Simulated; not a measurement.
# Pd3S8P2, PBE: a self-consistent calculation at fixed positions

Program: an electronic-structure code (development build), plane waves with its own PAW datasets. The cell is strained, with displaced atoms. It was generated, and needn't be a real material.

## Input

Lengths are in Å, energies in eV and positions fractional. Keys for the starting density, mixing and convergence are left out.

```yaml
crystal:
  lattice:
    - [6.854788, -0.074788, -0.085547]
    - [-3.492162, 5.974009, -0.054529]
    - [-0.09059, -0.118979, 7.138132]
  atoms:
    - { symbol: Pd, position: [0.510915, 0.009284, 0.002428] }
    - { symbol: Pd, position: [0.000581, 0.50425, 0.002672] }
    - { symbol: Pd, position: [0.500987, 0.501812, 0.99432] }
    - { symbol: S, position: [0.169501, 0.818328, 0.181299] }
    - { symbol: S, position: [0.171455, 0.351181, 0.174856] }
    - { symbol: S, position: [0.64502, 0.823545, 0.183899] }
    - { symbol: S, position: [0.826719, 0.174173, 0.82097] }
    - { symbol: S, position: [0.34552, 0.171469, 0.823442] }
    - { symbol: S, position: [0.827579, 0.662385, 0.828097] }
    - { symbol: P, position: [0.331371, 0.668383, 0.303913] }
    - { symbol: P, position: [0.664643, 0.332314, 0.693959] }
    - { symbol: S, position: [0.329137, 0.665873, 0.581772] }
    - { symbol: S, position: [0.666051, 0.335294, 0.41586] }
kpoints:
  mp_grid: { grid: [3, 3, 3], shift: [0.0, 0.0, 0.5] }
magnetization:
  spin_polarized: false
scf:
  occupations: { method: fermi_dirac }
  lower_state_search: "off"
hamiltonian:
  pseudopotentials: { kind: paw }
  xc: pbe
basis:
  ecutwfc: 420
```

## Result

- Free energy: -29649.5983 eV per cell, -2280.7383 eV per atom (its zero depends on the PAW datasets)
- Energy extrapolated to zero smearing: -29649.5976 eV per cell
- Valence electrons: 112
- k-points at the start of the run: 14
- Spin: not polarised

Electrons near each atom are the smooth valence density's integral over a sphere (radii in Å: Pd 1.40, S 1.32, P 1.39). The spheres may overlap, only waves up to 11 Å⁻¹ are summed, and the values aren't ionic charges.

| Atom | Electrons |
|---|---|
| Pd 1 | 17.53 |
| Pd 2 | 17.70 |
| Pd 3 | 17.61 |
| S 4 | 5.60 |
| S 5 | 5.56 |
| S 6 | 5.58 |
| S 7 | 5.53 |
| S 8 | 5.53 |
| S 9 | 5.50 |
| P 10 | 5.69 |
| P 11 | 5.41 |
| S 12 | 5.39 |
| S 13 | 5.39 |

Long-wave Fourier components of the smooth valence density, as its integral over the cell times exp(-iG·r), in electrons:

| h k l | d, Å | Re | Im |
|---|---|---|---|
| 0 0 1 | 7.133 | 50.9 | -0.20 |
| 1 -1 0 | 5.992 | -21.5 | 0.07 |
| 0 1 0 | 5.933 | -21.4 | 0.12 |
| 1 0 0 | 5.877 | -21.0 | 0.91 |
| 0 1 -1 | 4.638 | -17.8 | -0.34 |
| 1 0 -1 | 4.624 | -0.37 | 1.48 |
| 1 -1 -1 | 4.601 | -17.2 | -1.53 |
| 1 -1 1 | 4.576 | -0.37 | 1.39 |
| 0 1 1 | 4.488 | -0.52 | -0.27 |
| 1 0 1 | 4.452 | -16.8 | 0.61 |
| 0 0 2 | 3.567 | 27.2 | 0.42 |
| 1 -2 0 | 3.459 | -8.33 | -0.31 |
| 2 -1 0 | 3.426 | -8.36 | -0.87 |
| 1 1 0 | 3.393 | -8.23 | 2.08 |

This state isn't known to be the ground state.
